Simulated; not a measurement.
# C8Zr4Mo4, r2SCAN: a self-consistent calculation at fixed positions

Program: an electronic-structure code (development build), plane waves with its own PAW datasets. The cell is a known structure type with other elements put in, then strained and with its atoms displaced. It was generated, and needn't be a real material.

## Input

Lengths are in Å, energies in eV and positions fractional. Keys for the starting density, mixing and convergence are left out.

```yaml
crystal:
  lattice:
    - [5.358139, -0.109973, 0.012579]
    - [-0.063521, 2.973397, 0.00526]
    - [0.024555, 0.017778, 10.188452]
  atoms:
    - { symbol: C, position: [0.160969, 0.245265, 0.753672] }
    - { symbol: C, position: [0.343206, 0.750466, 0.254447] }
    - { symbol: C, position: [0.644514, 0.249018, 0.744447] }
    - { symbol: C, position: [0.838634, 0.754219, 0.25362] }
    - { symbol: C, position: [0.750123, 0.247177, 0.004584] }
    - { symbol: C, position: [0.753071, 0.750922, 0.511872] }
    - { symbol: C, position: [0.249955, 0.246741, 0.495286] }
    - { symbol: C, position: [0.247293, 0.757063, 0.998772] }
    - { symbol: Zr, position: [0.073292, 0.250159, 0.151707] }
    - { symbol: Zr, position: [0.417027, 0.743099, 0.653244] }
    - { symbol: Zr, position: [0.579311, 0.254931, 0.344307] }
    - { symbol: Zr, position: [0.917596, 0.757812, 0.843632] }
    - { symbol: Mo, position: [0.426077, 0.252003, 0.898792] }
    - { symbol: Mo, position: [0.077993, 0.758896, 0.398199] }
    - { symbol: Mo, position: [0.914358, 0.240626, 0.600712] }
    - { symbol: Mo, position: [0.582844, 0.751492, 0.100521] }
kpoints:
  mp_grid: { grid: [4, 6, 2], shift: [0.5, 0.0, 0.5] }
magnetization:
  spin_polarized: false
scf:
  occupations: { method: fermi_dirac }
  lower_state_search: "off"
hamiltonian:
  pseudopotentials: { kind: paw }
  xc: r2scan
total_charge: 2
basis:
  ecutwfc: 500
```

## Result

- Free energy: -38706.0507 eV per cell, -2419.1282 eV per atom (its zero depends on the PAW datasets)
- Energy extrapolated to zero smearing: -38705.9505 eV per cell
- Valence electrons: 134
- k-points at the start of the run: 24
- Spin: not polarised

Electrons near each atom are the smooth valence density's integral over a sphere (radii in Å: C 1.06, Zr 1.40, Mo 1.40). The spheres may overlap, only waves up to 11 Å⁻¹ are summed, and the values aren't ionic charges.

| Atom | Electrons |
|---|---|
| C 1 | 4.21 |
| C 2 | 4.21 |
| C 3 | 4.28 |
| C 4 | 4.26 |
| C 5 | 4.21 |
| C 6 | 4.23 |
| C 7 | 4.14 |
| C 8 | 4.11 |
| Zr 9 | 10.51 |
| Zr 10 | 10.63 |
| Zr 11 | 10.58 |
| Zr 12 | 10.50 |
| Mo 13 | 13.65 |
| Mo 14 | 13.68 |
| Mo 15 | 13.73 |
| Mo 16 | 13.64 |

Long-wave Fourier components of the smooth valence density, as its integral over the cell times exp(-iG·r), in electrons:

| h k l | d, Å | Re | Im |
|---|---|---|---|
| 0 0 1 | 10.188 | -0.14 | 0.15 |
| 1 0 0 | 5.354 | -0.31 | 1.16 |
| 0 0 2 | 5.094 | -0.07 | -0.41 |
| 1 0 1 | 4.749 | -12.8 | -0.29 |
| 1 0 -1 | 4.730 | -12.8 | 0.76 |
| 1 0 2 | 3.700 | 5.41 | -0.10 |
| 1 0 -2 | 3.682 | -4.77 | 0.23 |
| 0 0 3 | 3.396 | 0.76 | -0.06 |
| 0 1 0 | 2.971 | 1.10 | -0.04 |
| 1 0 3 | 2.874 | -12.1 | -0.93 |
| 1 0 -3 | 2.862 | -10.2 | 0.69 |
| 0 1 1 | 2.855 | 7.57 | -0.14 |
| 0 1 -1 | 2.850 | -8.02 | -0.36 |
| 2 0 0 | 2.677 | 13.8 | 0.27 |

This state isn't known to be the ground state.
